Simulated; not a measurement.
# S2Ag2Cu2, HSE06: a self-consistent calculation at fixed positions

Program: an electronic-structure code (development build), plane waves with its own PAW datasets. The cell is strained, with displaced atoms. It was generated, and needn't be a real material.

## Input

Lengths are in Å, energies in eV and positions fractional. Keys for the starting density, mixing and convergence are left out.

```yaml
crystal:
  lattice:
    - [1.990064, 3.190938, 0.003194]
    - [2.017153, -3.207452, 0.002463]
    - [-0.011133, -0.000877, -7.785745]
  atoms:
    - { symbol: S, position: [0.793032, 0.261196, 0.747469] }
    - { symbol: S, position: [0.246168, 0.787491, 0.257574] }
    - { symbol: Ag, position: [0.945337, 0.962076, 0.975689] }
    - { symbol: Ag, position: [0.000375, 0.98199, 0.493474] }
    - { symbol: Cu, position: [0.45068, 0.552757, 0.76888] }
    - { symbol: Cu, position: [0.463165, 0.394972, 0.254626] }
kpoints:
  mp_grid: { grid: [2, 2, 1], shift: [0, 0, 0] }
magnetization:
  spin_polarized: true
scf:
  occupations: { method: cold, width: 0.0128 }
hamiltonian:
  pseudopotentials: { kind: paw }
  xc: hse06
basis:
  ecutwfc: 420
```

## Result

The hybrid ran on the mesh above. Its free energy and density were then corrected to a 5×5×3 mesh, by adding the change that a PBE run showed between the two meshes.

- Free energy: -30240.9244 eV per cell, -5040.1541 eV per atom (its zero depends on the PAW datasets)
- Valence electrons: 88
- k-points at the start of the run: 4
- Spin: collinear, with every site's spin moment under 0.01 μB

Electrons near each atom are the smooth valence density's integral over a sphere (radii in Å: S 1.32, Ag 1.40, Cu 1.40). The spheres may overlap, only waves up to 11 Å⁻¹ are summed, and the values aren't ionic charges.

| Atom | Electrons |
|---|---|
| S 1 | 5.79 |
| S 2 | 5.88 |
| Ag 3 | 18.15 |
| Ag 4 | 18.14 |
| Cu 5 | 19.11 |
| Cu 6 | 19.19 |

Long-wave Fourier components of the smooth valence density, as the integral over the cell of the density times exp(-iG·r), in electrons:

| h k l | d, Å | Re | Im |
|---|---|---|---|
| 0 0 1 | 7.786 | 1.09 | 1.83 |
| 0 0 2 | 3.893 | -10.4 | 10.6 |
| 0 1 0 | 3.409 | 0.84 | 0.26 |
| 1 0 0 | 3.383 | -2.06 | -3.75 |
| 1 -1 0 | 3.199 | 46.3 | 2.46 |
| 0 1 -1 | 3.125 | 6.98 | 4.03 |
| 0 1 1 | 3.120 | -10.5 | 0.61 |
| 1 0 -1 | 3.106 | 2.90 | 1.65 |
| 1 0 1 | 3.100 | -7.23 | 6.38 |
| 1 -1 -1 | 2.959 | 17.1 | 4.26 |
| 1 -1 1 | 2.959 | -15.0 | 3.74 |
| 0 0 3 | 2.595 | -4.30 | 4.39 |
| 0 1 -2 | 2.567 | 45.9 | 7.19 |
| 0 1 2 | 2.562 | 42.4 | 8.37 |

This state isn't known to be the ground state.
